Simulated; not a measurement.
# Si6Nb10, r2SCAN: a self-consistent calculation at fixed positions

Program: an electronic-structure code (development build), plane waves with its own PAW datasets. The cell matches entry 1528784 of the Crystallography Open Database, at 0.996 times its volume per atom.

## Input

Lengths are in Å, energies in eV and positions fractional. Keys for the starting density, mixing and convergence are left out.

```yaml
crystal:
  lattice:
    - [0.0, 6.561127, 0.0]
    - [6.561127, 0.0, 0.0]
    - [3.280564, 3.280564, -5.933975]
  atoms:
    - { symbol: Si, position: [0.25, 0.25, 0.5] }
    - { symbol: Si, position: [0.75, 0.75, 0.5] }
    - { symbol: Nb, position: [0.816, 0.316, 0.7] }
    - { symbol: Nb, position: [0.316, 0.484, 0.7] }
    - { symbol: Nb, position: [0.484, 0.984, 0.7] }
    - { symbol: Nb, position: [0.984, 0.816, 0.7] }
    - { symbol: Nb, position: [0.684, 0.516, 0.3] }
    - { symbol: Nb, position: [0.184, 0.684, 0.3] }
    - { symbol: Nb, position: [0.016, 0.184, 0.3] }
    - { symbol: Nb, position: [0.516, 0.016, 0.3] }
    - { symbol: Nb, position: [0.0, 0.0, 0.0] }
    - { symbol: Nb, position: [0.5, 0.5, 0.0] }
    - { symbol: Si, position: [0.875, 0.375, 0.0] }
    - { symbol: Si, position: [0.375, 0.125, 0.0] }
    - { symbol: Si, position: [0.125, 0.625, 0.0] }
    - { symbol: Si, position: [0.625, 0.875, 0.0] }
kpoints:
  mp_grid: { grid: [3, 3, 3], shift: [0.0, 0.0, 0.5] }
magnetization:
  spin_polarized: false
scf:
  occupations: { method: gaussian, width: 0.0105 }
  lower_state_search: "off"
hamiltonian:
  pseudopotentials: { kind: paw }
  xc: r2scan
basis:
  ecutwfc: 500
```

## Result

- Free energy: -49482.4745 eV per cell, -3092.6547 eV per atom (its zero depends on the PAW datasets)
- Energy extrapolated to zero smearing: -49482.4735 eV per cell
- Valence electrons: 154
- k-points at the start of the run: 6
- Spin: not polarised

Electrons near each atom are the smooth valence density's integral over a sphere (radii in Å: Si 1.40, Nb 1.40). The spheres may overlap, only waves up to 11 Å⁻¹ are summed, and the values aren't ionic charges.

| Atom | Electrons |
|---|---|
| Si 1 | 3.69 |
| Si 2 | 3.69 |
| Nb 3 | 11.41 |
| Nb 4 | 11.41 |
| Nb 5 | 11.41 |
| Nb 6 | 11.41 |
| Nb 7 | 11.41 |
| Nb 8 | 11.41 |
| Nb 9 | 11.41 |
| Nb 10 | 11.41 |
| Nb 11 | 11.55 |
| Nb 12 | 11.55 |
| Si 13 | 4.10 |
| Si 14 | 4.10 |
| Si 15 | 4.10 |
| Si 16 | 4.10 |

Long-wave Fourier components of the smooth valence density, as its integral over the cell times exp(-iG·r), in electrons:

| h k l | d, Å | Re | Im |
|---|---|---|---|
| 0 0 1 | 5.934 | 0.71 | 0.00 |
| 1 1 1 | 4.639 | -0.32 | 0.00 |
| 1 -1 0 | 4.639 | -0.32 | 0.00 |
| 1 1 2 | 3.655 | 14.8 | 0.00 |
| 1 1 0 | 3.655 | 14.8 | 0.00 |
| 1 -1 1 | 3.655 | 14.8 | 0.00 |
| 1 -1 -1 | 3.655 | 14.8 | 0.00 |
| 0 2 1 | 3.281 | -11.7 | 0.00 |
| 2 0 1 | 3.281 | -11.7 | 0.00 |
| 0 0 2 | 2.967 | -23.3 | 0.00 |
| 0 2 0 | 2.871 | 18.8 | 0.00 |
| 0 2 2 | 2.871 | 18.8 | 0.00 |
| 2 0 0 | 2.871 | 18.8 | 0.00 |
| 2 0 2 | 2.871 | 18.8 | 0.00 |

This state isn't known to be the ground state.
